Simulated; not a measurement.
# WOCl4, PBE with spin-orbit coupling: a self-consistent calculation at fixed positions

Program: an electronic-structure code (development build), plane waves with its own PAW datasets. The cell is strained, with displaced atoms. It was generated, and needn't be a real material.

## Input

Lengths are in Å, energies in eV and positions fractional. Keys for the starting density, mixing and convergence are left out.

```yaml
crystal:
  lattice:
    - [0.033818, 0.034635, 4.121924]
    - [4.487728, -4.381562, 2.060095]
    - [4.321193, 4.248846, -1.988311]
  atoms:
    - { symbol: W, position: [0.011615, 0.014824, 0.004733], spin: 1, spin_axis: [0.67752, 0.66617, -0.31175] }
    - { symbol: O, position: [0.545028, 0.004868, 0.968289] }
    - { symbol: Cl, position: [0.328026, 0.837339, 0.315633] }
    - { symbol: Cl, position: [0.139341, 0.679993, 0.799617] }
    - { symbol: Cl, position: [0.823285, 0.156066, 0.646758] }
    - { symbol: Cl, position: [0.955561, 0.328707, 0.178351] }
kpoints:
  mp_grid: { grid: [5, 3, 3], shift: [0.0, 0.5, 0.0] }
magnetization:
  noncollinear: true
  spin_orbit: true
scf:
  occupations: { method: fermi_dirac }
hamiltonian:
  pseudopotentials: { kind: paw_fr }
  xc: pbe
basis:
  ecutwfc: 420
```

## Result

- Free energy: -15298.8705 eV per cell, -2549.8118 eV per atom (its zero depends on the PAW datasets)
- Energy extrapolated to zero smearing: -15298.8699 eV per cell
- Valence electrons: 48
- k-points at the start of the run: 45
- Spin: spinor wavefunctions, with every site's spin moment under 0.01 μB

Electrons near each atom are the smooth valence density's integral over a sphere (radii in Å: W 1.40, O 0.95, Cl 1.28). The spheres may overlap, only waves up to 11 Å⁻¹ are summed, and the values aren't ionic charges.

| Atom | Electrons |
|---|---|
| W 1 | 12.57 |
| O 2 | 5.61 |
| Cl 3 | 6.26 |
| Cl 4 | 6.16 |
| Cl 5 | 6.20 |
| Cl 6 | 6.23 |

Long-wave Fourier components of the smooth valence density, as the integral over the cell of the density times exp(-iG·r), in electrons:

| h k l | d, Å | Re | Im |
|---|---|---|---|
| 0 1 0 | 6.271 | 18.1 | -0.93 |
| 0 0 1 | 6.082 | 15.4 | 0.55 |
| 0 1 1 | 4.402 | 9.22 | -0.10 |
| 0 1 -1 | 4.331 | 11.3 | -1.35 |
| 1 1 0 | 3.757 | 11.6 | -3.40 |
| 1 0 0 | 3.747 | 11.0 | -1.38 |
| 1 0 -1 | 3.709 | 9.07 | -1.77 |
| 1 1 -1 | 3.697 | 12.5 | -2.26 |
| 0 2 0 | 3.136 | 4.28 | -1.60 |
| 0 0 2 | 3.041 | 2.73 | -0.32 |
| 1 2 0 | 2.871 | 2.12 | -0.65 |
| 1 -1 0 | 2.857 | -7.49 | 5.30 |
| 1 1 1 | 2.856 | -8.50 | 2.52 |
| 1 -1 -1 | 2.850 | 2.65 | 0.76 |

This state isn't known to be the ground state.
